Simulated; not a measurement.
# SnS2, r2SCAN: a self-consistent calculation at fixed positions

Program: an electronic-structure code (development build), plane waves with its own PAW datasets. The cell matches entry 7038070 of the Crystallography Open Database, at 1.018 times its volume per atom.

## Input

Lengths are in Å, energies in eV and positions fractional. Keys for the starting density, mixing and convergence are left out.

```yaml
crystal:
  lattice:
    - [3.62845261, 0.0, 0.0]
    - [-1.8142263, 3.14232829, 0.0]
    - [0.0, 0.0, 5.57743678]
  atoms:
    - { symbol: Sn, position: [0.0, 0.0, 0.0] }
    - { symbol: S, position: [0.3333, 0.6667, 0.7369] }
    - { symbol: S, position: [0.6667, 0.3333, 0.2631] }
kpoints:
  mp_grid: { grid: [6, 6, 3], shift: [0.0, 0.0, 0.0] }
magnetization:
  spin_polarized: false
scf:
  occupations: { method: tetrahedron }
hamiltonian:
  pseudopotentials: { kind: paw }
  xc: r2scan
basis:
  ecutwfc: 500
```

## Result

- Free energy: -7851.6327 eV per cell, -2617.2109 eV per atom (its zero depends on the PAW datasets)
- Valence electrons: 26
- k-points at the start of the run: 34
- Spin: not polarised

Electrons near each atom are the smooth valence density's integral over a sphere (radii in Å: Sn 1.40, S 1.32). The spheres may overlap, only waves up to 11 Å⁻¹ are summed, and the values aren't ionic charges.

| Atom | Electrons |
|---|---|
| Sn 1 | 12.26 |
| S 2 | 5.36 |
| S 3 | 5.36 |

Long-wave Fourier components of the smooth valence density, as its integral over the cell times exp(-iG·r), in electrons:

| h k l | d, Å | Re | Im |
|---|---|---|---|
| 0 0 1 | 5.577 | 10.7 | 0.00 |
| 1 -1 0 | 3.142 | 5.54 | 0.00 |
| 0 1 0 | 3.142 | 5.54 | 0.00 |
| 1 0 0 | 3.142 | 5.54 | 0.00 |
| 0 0 2 | 2.789 | 3.12 | 0.00 |
| 1 -1 1 | 2.738 | 3.75 | 0.00 |
| 1 -1 -1 | 2.738 | 11.5 | 0.00 |
| 0 1 1 | 2.738 | 3.75 | 0.00 |
| 0 1 -1 | 2.738 | 11.5 | 0.00 |
| 1 0 1 | 2.738 | 11.5 | 0.00 |
| 1 0 -1 | 2.738 | 3.75 | 0.00 |
| 1 -1 2 | 2.086 | 6.65 | 0.00 |
| 1 -1 -2 | 2.086 | 6.36 | 0.00 |
| 0 1 2 | 2.086 | 6.65 | 0.00 |

This state isn't known to be the ground state.
